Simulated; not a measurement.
# Nb2Ni6, PBE: a self-consistent calculation at fixed positions

Program: an electronic-structure code (development build), plane waves with its own PAW datasets. The cell is a crystal's, with a point defect. It was generated, and needn't be a real material.

## Input

Lengths are in Å, energies in eV and positions fractional. Keys for the starting density, mixing and convergence are left out.

```yaml
crystal:
  lattice:
    - [5.034806, -0.007001, -0.081324]
    - [-0.005823, 4.315864, 0.011112]
    - [-0.072253, 0.01187, 4.549014]
  atoms:
    - { symbol: Nb, position: [0.001764, 0.997466, 0.670793] }
    - { symbol: Ni, position: [0.491338, 0.524559, 0.353059] }
    - { symbol: Nb, position: [0.951393, 0.493141, 0.293524] }
    - { symbol: Ni, position: [0.469768, 0.010386, 0.652434] }
    - { symbol: Ni, position: [0.266313, 0.004685, 0.147214] }
    - { symbol: Ni, position: [0.762771, 0.013464, 0.073654] }
    - { symbol: Ni, position: [0.717571, 0.507213, 0.805507] }
    - { symbol: Ni, position: [0.204463, 0.534273, 0.825475] }
kpoints:
  mp_grid: { grid: [4, 4, 4], shift: [0.0, 0.0, 0.0] }
magnetization:
  spin_polarized: false
scf:
  occupations: { method: fermi_dirac, width: 0.0591 }
  lower_state_search: "off"
hamiltonian:
  pseudopotentials: { kind: paw }
  xc: pbe
basis:
  ecutwfc: 420
```

## Result

- Free energy: -44142.7207 eV per cell, -5517.8401 eV per atom (its zero depends on the PAW datasets)
- Energy extrapolated to zero smearing: -44142.6784 eV per cell
- Valence electrons: 134
- k-points at the start of the run: 36
- Spin: not polarised

Electrons near each atom are the smooth valence density's integral over a sphere (radii in Å: Nb 1.40, Ni 1.38). The spheres may overlap, only waves up to 11 Å⁻¹ are summed, and the values aren't ionic charges.

| Atom | Electrons |
|---|---|
| Nb 1 | 11.89 |
| Ni 2 | 17.85 |
| Nb 3 | 11.73 |
| Ni 4 | 17.97 |
| Ni 5 | 17.94 |
| Ni 6 | 18.21 |
| Ni 7 | 18.11 |
| Ni 8 | 18.08 |

Long-wave Fourier components of the smooth valence density, as the integral over the cell of the density times exp(-iG·r), in electrons:

| h k l | d, Å | Re | Im |
|---|---|---|---|
| 1 0 0 | 5.033 | -11.3 | -0.65 |
| 0 0 1 | 4.547 | 10.5 | 8.76 |
| 0 1 0 | 4.316 | 0.48 | 3.39 |
| 1 0 -1 | 3.429 | 14.3 | 3.03 |
| 1 0 1 | 3.321 | 10.1 | 5.32 |
| 1 -1 0 | 3.280 | -4.01 | -4.12 |
| 1 1 0 | 3.272 | 2.20 | -5.67 |
| 0 1 1 | 3.138 | 6.62 | -7.49 |
| 0 1 -1 | 3.122 | 10.7 | 6.58 |
| 1 -1 -1 | 2.692 | -4.69 | 16.7 |
| 1 1 -1 | 2.678 | 5.16 | 16.0 |
| 1 1 1 | 2.635 | -6.12 | -1.30 |
| 1 -1 1 | 2.630 | -3.34 | -5.94 |
| 2 0 0 | 2.516 | -12.3 | 1.84 |

This state isn't known to be the ground state. Spin polarisation was switched off, and a magnetic state may lie much lower.
